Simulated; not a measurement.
# F11Hf2VNa, PBE: a self-consistent calculation at fixed positions

Program: an electronic-structure code (development build), plane waves with its own PAW datasets. The cell matches entry 1532199 of the Crystallography Open Database, at 0.984 times its volume per atom.

## Input

Lengths are in Å, energies in eV and positions fractional. Keys for the starting density, mixing and convergence are left out.

```yaml
crystal:
  lattice:
    - [4.527406, 3.360871, 0.0]
    - [4.527406, -3.360871, 0.0]
    - [3.38461, 0.0, -6.908846]
  atoms:
    - { symbol: F, position: [0.26589, 0.26589, 0.89111] }
    - { symbol: F, position: [0.73411, 0.73411, 0.10889] }
    - { symbol: Hf, position: [0.50282, 0.50282, 0.7662] }
    - { symbol: Hf, position: [0.49718, 0.49718, 0.2338] }
    - { symbol: V, position: [0.0, 0.0, 0.5] }
    - { symbol: F, position: [0.5, 0.5, 0.5] }
    - { symbol: F, position: [0.22143, 0.80249, 0.69197] }
    - { symbol: F, position: [0.19751, 0.77857, 0.30803] }
    - { symbol: F, position: [0.77857, 0.19751, 0.30803] }
    - { symbol: F, position: [0.80249, 0.22143, 0.69197] }
    - { symbol: F, position: [0.33117, 0.66883, 0.0] }
    - { symbol: F, position: [0.66883, 0.33117, 0.0] }
    - { symbol: Na, position: [0.0, 0.0, 0.0] }
    - { symbol: F, position: [0.25288, 0.25288, 0.35132] }
    - { symbol: F, position: [0.74712, 0.74712, 0.64868] }
kpoints:
  mp_grid: { grid: [4, 4, 3], shift: [0.0, 0.0, 0.5] }
magnetization:
  spin_polarized: false
scf:
  occupations: { method: fermi_dirac }
  lower_state_search: "off"
hamiltonian:
  pseudopotentials: { kind: paw }
  xc: pbe
basis:
  ecutwfc: 420
```

## Result

- Free energy: -44752.1802 eV per cell, -2983.4787 eV per atom (its zero depends on the PAW datasets)
- Energy extrapolated to zero smearing: -44751.9819 eV per cell
- Valence electrons: 151
- k-points at the start of the run: 17
- Spin: not polarised

Electrons near each atom are the smooth valence density's integral over a sphere (radii in Å: F 0.96, Hf 1.40, V 1.40, Na 1.40). The spheres may overlap, only waves up to 11 Å⁻¹ are summed, and the values aren't ionic charges.

| Atom | Electrons |
|---|---|
| F 1 | 6.77 |
| F 2 | 6.77 |
| Hf 3 | 24.56 |
| Hf 4 | 24.56 |
| V 5 | 12.23 |
| F 6 | 6.80 |
| F 7 | 6.76 |
| F 8 | 6.76 |
| F 9 | 6.76 |
| F 10 | 6.76 |
| F 11 | 6.79 |
| F 12 | 6.79 |
| Na 13 | 8.43 |
| F 14 | 6.77 |
| F 15 | 6.77 |

Long-wave Fourier components of the smooth valence density, as its integral over the cell times exp(-iG·r), in electrons:

| h k l | d, Å | Re | Im |
|---|---|---|---|
| 0 0 1 | 6.909 | 1.01 | 0.00 |
| 0 1 0 | 5.181 | -33.0 | 0.00 |
| 1 0 0 | 5.181 | -33.0 | 0.00 |
| 0 1 1 | 4.848 | -12.7 | 0.00 |
| 1 0 1 | 4.848 | -12.7 | 0.00 |
| 1 1 1 | 4.467 | 0.61 | 0.00 |
| 1 1 0 | 4.066 | 75.8 | 0.00 |
| 0 1 -1 | 3.679 | -6.62 | 0.00 |
| 1 0 -1 | 3.679 | -6.62 | 0.00 |
| 1 1 2 | 3.500 | -24.1 | 0.00 |
| 0 0 2 | 3.454 | -21.6 | 0.00 |
| 1 -1 0 | 3.361 | 55.4 | 0.00 |
| 0 1 2 | 3.338 | 57.9 | 0.00 |
| 1 0 2 | 3.338 | 57.9 | 0.00 |

This state isn't known to be the ground state.
